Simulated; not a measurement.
# Sr2CuO2Cl2, r2SCAN: a self-consistent calculation at fixed positions

Program: an electronic-structure code (development build), plane waves with its own PAW datasets. The cell matches entry 2002194 of the Crystallography Open Database, at 1.017 times its volume per atom.

## Input

Lengths are in Å, energies in eV and positions fractional. Keys for the starting density, mixing and convergence are left out.

```yaml
crystal:
  lattice:
    - [-1.99896222, 1.99896222, 7.8540357]
    - [1.99896222, -1.99896222, 7.8540357]
    - [1.99896222, 1.99896222, -7.8540357]
  atoms:
    - { symbol: Sr, position: [0.3922, 0.3922, 0.0] }
    - { symbol: Sr, position: [0.6078, 0.6078, 0.0] }
    - { symbol: Cu, position: [0.0, 0.0, 0.0] }
    - { symbol: O, position: [0.5, 0.0, 0.5] }
    - { symbol: O, position: [0.0, 0.5, 0.5] }
    - { symbol: Cl, position: [0.1832, 0.1832, 0.0] }
    - { symbol: Cl, position: [0.8168, 0.8168, 0.0] }
kpoints:
  mp_grid: { grid: [5, 5, 6], shift: [0.0, 0.0, 0.0] }
magnetization:
  spin_polarized: false
scf:
  occupations: { method: fermi_dirac, width: 0.0396 }
  lower_state_search: "off"
hamiltonian:
  pseudopotentials: { kind: paw }
  xc: r2scan
basis:
  ecutwfc: 500
```

## Result

- Free energy: -17057.0575 eV per cell, -2436.7225 eV per atom (its zero depends on the PAW datasets)
- Energy extrapolated to zero smearing: -17057.0545 eV per cell
- Valence electrons: 65
- k-points at the start of the run: 48
- Spin: not polarised

Electrons near each atom are the smooth valence density's integral over a sphere (radii in Å: Sr 1.40, Cu 1.40, O 0.95, Cl 1.28). The spheres may overlap, only waves up to 11 Å⁻¹ are summed, and the values aren't ionic charges.

| Atom | Electrons |
|---|---|
| Sr 1 | 8.03 |
| Sr 2 | 8.03 |
| Cu 3 | 18.86 |
| O 4 | 5.69 |
| O 5 | 5.69 |
| Cl 6 | 6.27 |
| Cl 7 | 6.27 |

Long-wave Fourier components of the smooth valence density, as its integral over the cell times exp(-iG·r), in electrons:

| h k l | d, Å | Re | Im |
|---|---|---|---|
| 1 1 -1 | 7.854 | 25.0 | 0.00 |
| 2 2 -2 | 3.927 | 14.4 | 0.00 |
| 0 1 0 | 3.874 | 10.4 | 0.00 |
| 0 1 -1 | 3.874 | 10.4 | 0.00 |
| 1 0 0 | 3.874 | 10.4 | 0.00 |
| 1 0 -1 | 3.874 | 10.4 | 0.00 |
| 1 2 -1 | 3.178 | 11.9 | 0.00 |
| 1 2 -2 | 3.178 | 11.9 | 0.00 |
| 2 1 -1 | 3.178 | 11.9 | 0.00 |
| 2 1 -2 | 3.178 | 11.9 | 0.00 |
| 0 0 1 | 2.827 | 20.5 | 0.00 |
| 1 -1 0 | 2.827 | 20.5 | 0.00 |
| 0 2 -1 | 2.660 | 3.18 | 0.00 |
| 1 1 0 | 2.660 | 3.18 | 0.00 |

This state isn't known to be the ground state.
